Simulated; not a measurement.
# PdPtF6, PBEsol with spin-orbit coupling: a self-consistent calculation at fixed positions

Program: an electronic-structure code (development build), plane waves with its own PAW datasets. The cell is strained, with displaced atoms. It was generated, and needn't be a real material.

## Input

Lengths are in Å, energies in eV and positions fractional. Keys for the starting density, mixing and convergence are left out.

```yaml
crystal:
  lattice:
    - [4.985323, -0.041885, 0.02946]
    - [-2.528935, 4.383252, 0.05773]
    - [0.052087, -2.82895, 4.695291]
  atoms:
    - { symbol: Pd, position: [0.992398, 0.989604, 0.000383], spin: 1, spin_axis: [0.0095, -0.51605, 0.85651] }
    - { symbol: Pt, position: [0.511264, 0.004687, 0.497688] }
    - { symbol: F, position: [0.246195, 0.155617, 0.726397] }
    - { symbol: F, position: [0.575535, 0.852729, 0.732287] }
    - { symbol: F, position: [0.911443, 0.470329, 0.738903] }
    - { symbol: F, position: [0.754909, 0.854769, 0.276304] }
    - { symbol: F, position: [0.425378, 0.158229, 0.263109] }
    - { symbol: F, position: [0.103239, 0.538472, 0.259612] }
kpoints:
  mp_grid: { grid: [4, 5, 4], shift: [0.0, 0.0, 0.5] }
magnetization:
  noncollinear: true
  spin_orbit: true
scf:
  occupations: { method: methfessel_paxton, width: 0.2236 }
hamiltonian:
  pseudopotentials: { kind: paw_fr }
  xc: pbesol
basis:
  ecutwfc: 420
```

## Result

- Free energy: -24122.2561 eV per cell, -3015.2820 eV per atom (its zero depends on the PAW datasets)
- Energy extrapolated to zero smearing: -24122.2602 eV per cell
- Valence electrons: 78
- k-points at the start of the run: 80
- Spin: spinor wavefunctions
- Total spin moment of the cell: about (-1.4, -1.1, 0.9) μB

Electrons near each atom are the smooth valence density's integral over a sphere (radii in Å: Pd 1.40, Pt 1.40, F 0.96). The spheres may overlap, only waves up to 11 Å⁻¹ are summed, and the values aren't ionic charges. The spin moments are the program's own, under a smooth weight round each atom that overlaps its neighbours', so an atom can show some of a neighbour's spin and they needn't add up to the total.

| Atom | Electrons | Spin moment (x, y, z), μB |
|---|---|---|
| Pd 1 | 16.99 | -0.83, -0.72, 0.57 |
| Pt 2 | 17.65 | -0.12, -0.04, 0.05 |
| F 3 | 6.67 | -0.09, -0.07, 0.06 |
| F 4 | 6.74 | -0.09, -0.06, 0.05 |
| F 5 | 6.67 | -0.09, -0.07, 0.06 |
| F 6 | 6.74 | -0.10, -0.07, 0.06 |
| F 7 | 6.71 | -0.09, -0.07, 0.06 |
| F 8 | 6.66 | -0.08, -0.06, 0.06 |

Long-wave Fourier components of the smooth valence density, as the integral over the cell of the density times exp(-iG·r), in electrons:

| h k l | d, Å | Re | Im |
|---|---|---|---|
| 0 0 1 | 4.741 | -3.47 | -0.23 |
| 1 -1 0 | 4.175 | -2.26 | 0.74 |
| 1 0 0 | 4.144 | 0.21 | 1.12 |
| 0 1 -1 | 4.130 | -2.78 | 1.37 |
| 0 1 0 | 3.774 | 27.8 | 0.34 |
| 1 -1 1 | 3.707 | 24.2 | -1.07 |
| 1 0 -1 | 3.634 | 25.8 | -0.86 |
| 1 0 1 | 2.776 | 20.6 | 0.04 |
| 1 -1 -1 | 2.764 | 20.5 | -0.73 |
| 0 1 -2 | 2.712 | 19.8 | 0.32 |
| 1 -2 1 | 2.530 | 4.57 | -1.70 |
| 1 1 -1 | 2.493 | 3.64 | 0.96 |
| 2 -1 0 | 2.492 | 4.93 | -0.57 |
| 0 1 1 | 2.420 | 2.11 | 0.55 |

This state isn't known to be the ground state.
